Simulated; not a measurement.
# Ga2Au3Hf, r2SCAN: a self-consistent calculation at fixed positions

Program: an electronic-structure code (development build), plane waves with its own PAW datasets. The cell is a known structure type with other elements put in, at an estimated volume. It was generated, and needn't be a real material.

## Input

Lengths are in Å, energies in eV and positions fractional. Keys for the starting density, mixing and convergence are left out.

```yaml
crystal:
  lattice:
    - [2.868377, 4.968171, 0.0]
    - [-2.868377, 4.968171, 0.0]
    - [0.0, 0.0, 3.598509]
  atoms:
    - { symbol: Ga, position: [0.3333, 0.3334, 0.0] }
    - { symbol: Ga, position: [0.6666, 0.6667, 0.0] }
    - { symbol: Au, position: [0.5, 0.5, 0.5] }
    - { symbol: Au, position: [0.5, 0.0, 0.5] }
    - { symbol: Au, position: [0.0, 0.5, 0.5] }
    - { symbol: Hf, position: [0.0, 0.0, 0.0] }
kpoints:
  mp_grid: { grid: [4, 4, 5], shift: [0.0, 0.0, 0.0] }
magnetization:
  spin_polarized: false
scf:
  occupations: { method: fermi_dirac, width: 0.05 }
  lower_state_search: "off"
hamiltonian:
  pseudopotentials: { kind: paw }
  xc: r2scan
basis:
  ecutwfc: 500
```

## Result

- Free energy: -62803.2826 eV per cell, -10467.2138 eV per atom (its zero depends on the PAW datasets)
- Energy extrapolated to zero smearing: -62803.2800 eV per cell
- Valence electrons: 109
- k-points at the start of the run: 21
- Spin: not polarised

Electrons near each atom are the smooth valence density's integral over a sphere (radii in Å: Ga 1.40, Au 1.40, Hf 1.40). The spheres may overlap, only waves up to 11 Å⁻¹ are summed, and the values aren't ionic charges.

| Atom | Electrons |
|---|---|
| Ga 1 | 12.80 |
| Ga 2 | 12.80 |
| Au 3 | 18.20 |
| Au 4 | 18.20 |
| Au 5 | 18.20 |
| Hf 6 | 23.58 |

Long-wave Fourier components of the smooth valence density, as its integral over the cell times exp(-iG·r), in electrons:

| h k l | d, Å | Re | Im |
|---|---|---|---|
| 0 1 0 | 4.968 | -4.98 | 0.00 |
| 1 0 0 | 4.968 | -4.98 | 0.00 |
| 1 1 0 | 4.968 | -4.97 | 0.00 |
| 0 0 1 | 3.599 | -1.38 | 0.00 |
| 0 1 1 | 2.914 | 19.3 | 0.00 |
| 0 1 -1 | 2.914 | 19.3 | 0.00 |
| 1 0 1 | 2.914 | 19.3 | 0.00 |
| 1 0 -1 | 2.914 | 19.3 | 0.00 |
| 1 1 1 | 2.914 | 19.3 | 0.00 |
| 1 1 -1 | 2.914 | 19.3 | 0.00 |
| 1 -1 0 | 2.868 | 23.2 | 0.01 |
| 1 2 0 | 2.868 | 23.2 | -0.01 |
| 2 1 0 | 2.868 | 23.2 | 0.01 |
| 0 2 0 | 2.484 | 35.8 | 0.01 |

This state isn't known to be the ground state.
